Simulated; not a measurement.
# O3Pt2K2Na4, r2SCAN: a self-consistent calculation at fixed positions

Program: an electronic-structure code (development build), plane waves with its own PAW datasets. The cell is a crystal's, with a point defect. It was generated, and needn't be a real material.

## Input

Lengths are in Å, energies in eV and positions fractional. Keys for the starting density, mixing and convergence are left out.

```yaml
crystal:
  lattice:
    - [9.250243, 0.05794, 0.049978]
    - [0.032626, 5.418795, 0.003257]
    - [0.020572, 0.002381, 3.990017]
  atoms:
    - { symbol: O, position: [0.652552, 0.26541, 0.487349] }
    - { symbol: O, position: [0.345451, 0.732796, 0.488849] }
    - { symbol: O, position: [0.847442, 0.759531, 0.026641] }
    - { symbol: Pt, position: [0.490892, 0.49975, 0.484254] }
    - { symbol: Pt, position: [0.003287, 0.002751, 0.997153] }
    - { symbol: K, position: [0.492149, 0.013595, 0.972559] }
    - { symbol: K, position: [0.004977, 0.480118, 0.515787] }
    - { symbol: Na, position: [0.71622, 0.404804, 0.006031] }
    - { symbol: Na, position: [0.273963, 0.589107, 0.997744] }
    - { symbol: Na, position: [0.234289, 0.065916, 0.481558] }
    - { symbol: Na, position: [0.782075, 0.906903, 0.497608] }
kpoints:
  mp_grid: { grid: [2, 4, 5], shift: [0.5, 0.5, 0.5] }
magnetization:
  spin_polarized: false
scf:
  occupations: { method: fermi_dirac }
  lower_state_search: "off"
hamiltonian:
  pseudopotentials: { kind: paw }
  xc: r2scan
basis:
  ecutwfc: 500
```

## Result

- Free energy: -35819.7243 eV per cell, -3256.3386 eV per atom (its zero depends on the PAW datasets)
- Energy extrapolated to zero smearing: -35819.5809 eV per cell
- Valence electrons: 108
- k-points at the start of the run: 20
- Spin: not polarised

Electrons near each atom are the smooth valence density's integral over a sphere (radii in Å: O 0.95, Pt 1.40, K 1.40, Na 1.40). The spheres may overlap, only waves up to 11 Å⁻¹ are summed, and the values aren't ionic charges.

| Atom | Electrons |
|---|---|
| O 1 | 5.68 |
| O 2 | 5.77 |
| O 3 | 5.65 |
| Pt 4 | 17.46 |
| Pt 5 | 17.04 |
| K 6 | 7.89 |
| K 7 | 7.88 |
| Na 8 | 8.54 |
| Na 9 | 8.46 |
| Na 10 | 8.51 |
| Na 11 | 8.55 |

Long-wave Fourier components of the smooth valence density, as its integral over the cell times exp(-iG·r), in electrons:

| h k l | d, Å | Re | Im |
|---|---|---|---|
| 1 0 0 | 9.249 | -3.74 | 2.62 |
| 0 1 0 | 5.418 | 0.01 | 4.71 |
| 1 1 0 | 4.700 | 26.4 | 3.67 |
| 1 -1 0 | 4.651 | 15.3 | -3.43 |
| 2 0 0 | 4.625 | 7.73 | 6.94 |
| 0 0 1 | 3.990 | -5.16 | -2.21 |
| 1 0 1 | 3.678 | 18.0 | 5.39 |
| 1 0 -1 | 3.650 | 17.1 | 3.50 |
| 2 1 0 | 3.539 | -19.1 | -3.49 |
| 2 -1 0 | 3.497 | 18.2 | 4.83 |
| 0 1 1 | 3.215 | 11.6 | 4.51 |
| 0 1 -1 | 3.211 | 10.8 | 2.35 |
| 3 0 0 | 3.083 | 5.90 | -1.15 |
| 1 1 1 | 3.051 | 2.15 | 0.64 |

This state isn't known to be the ground state.
